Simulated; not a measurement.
# F6PtCs2, revPBE: a self-consistent calculation at fixed positions

Program: an electronic-structure code (development build), plane waves with its own PAW datasets. The cell is a known structure type with other elements put in, at an estimated volume. It was generated, and needn't be a real material.

## Input

Lengths are in Å, energies in eV and positions fractional. Keys for the starting density, mixing and convergence are left out.

```yaml
crystal:
  lattice:
    - [0.0, 4.51584, 4.51584]
    - [4.51584, 0.0, 4.51584]
    - [4.51584, 4.51584, 0.0]
  atoms:
    - { symbol: F, position: [0.79, 0.21, 0.21] }
    - { symbol: F, position: [0.21, 0.79, 0.21] }
    - { symbol: F, position: [0.21, 0.79, 0.79] }
    - { symbol: F, position: [0.79, 0.21, 0.79] }
    - { symbol: F, position: [0.21, 0.21, 0.79] }
    - { symbol: F, position: [0.79, 0.79, 0.21] }
    - { symbol: Pt, position: [0.0, 0.0, 0.0] }
    - { symbol: Cs, position: [0.25, 0.25, 0.25] }
    - { symbol: Cs, position: [0.75, 0.75, 0.75] }
kpoints:
  mp_grid: { grid: [4, 4, 4], shift: [0.0, 0.0, 0.0] }
magnetization:
  spin_polarized: false
scf:
  occupations: { method: fermi_dirac }
  lower_state_search: "off"
hamiltonian:
  pseudopotentials: { kind: paw }
  xc: revpbe
basis:
  ecutwfc: 420
```

## Result

- Free energy: -28749.8531 eV per cell, -3194.4281 eV per atom (its zero depends on the PAW datasets)
- Energy extrapolated to zero smearing: -28749.8531 eV per cell
- Valence electrons: 78
- k-points at the start of the run: 8
- Spin: not polarised

Electrons near each atom are the smooth valence density's integral over a sphere (radii in Å: F 0.96, Pt 1.40, Cs 1.40). The spheres may overlap, only waves up to 11 Å⁻¹ are summed, and the values aren't ionic charges.

| Atom | Electrons |
|---|---|
| F 1 | 6.75 |
| F 2 | 6.75 |
| F 3 | 6.75 |
| F 4 | 6.75 |
| F 5 | 6.75 |
| F 6 | 6.75 |
| Pt 7 | 18.09 |
| Cs 8 | 6.71 |
| Cs 9 | 6.71 |

Long-wave Fourier components of the smooth valence density, as the integral over the cell of the density times exp(-iG·r), in electrons:

| h k l | d, Å | Re | Im |
|---|---|---|---|
| 0 0 1 | 5.214 | 24.4 | 0.00 |
| 0 1 0 | 5.214 | 24.4 | 0.00 |
| 1 0 0 | 5.214 | 24.4 | 0.00 |
| 1 1 1 | 5.214 | 24.4 | 0.00 |
| 0 1 1 | 4.516 | 17.4 | 0.00 |
| 1 0 1 | 4.516 | 17.4 | 0.00 |
| 1 1 0 | 4.516 | 17.4 | 0.00 |
| 0 1 -1 | 3.193 | 9.40 | 0.00 |
| 1 0 -1 | 3.193 | 9.40 | 0.00 |
| 1 1 2 | 3.193 | 9.40 | 0.00 |
| 1 -1 0 | 3.193 | 9.40 | 0.00 |
| 1 2 1 | 3.193 | 9.40 | 0.00 |
| 2 1 1 | 3.193 | 9.40 | 0.00 |
| 0 1 2 | 2.723 | 7.71 | 0.00 |

This state isn't known to be the ground state.
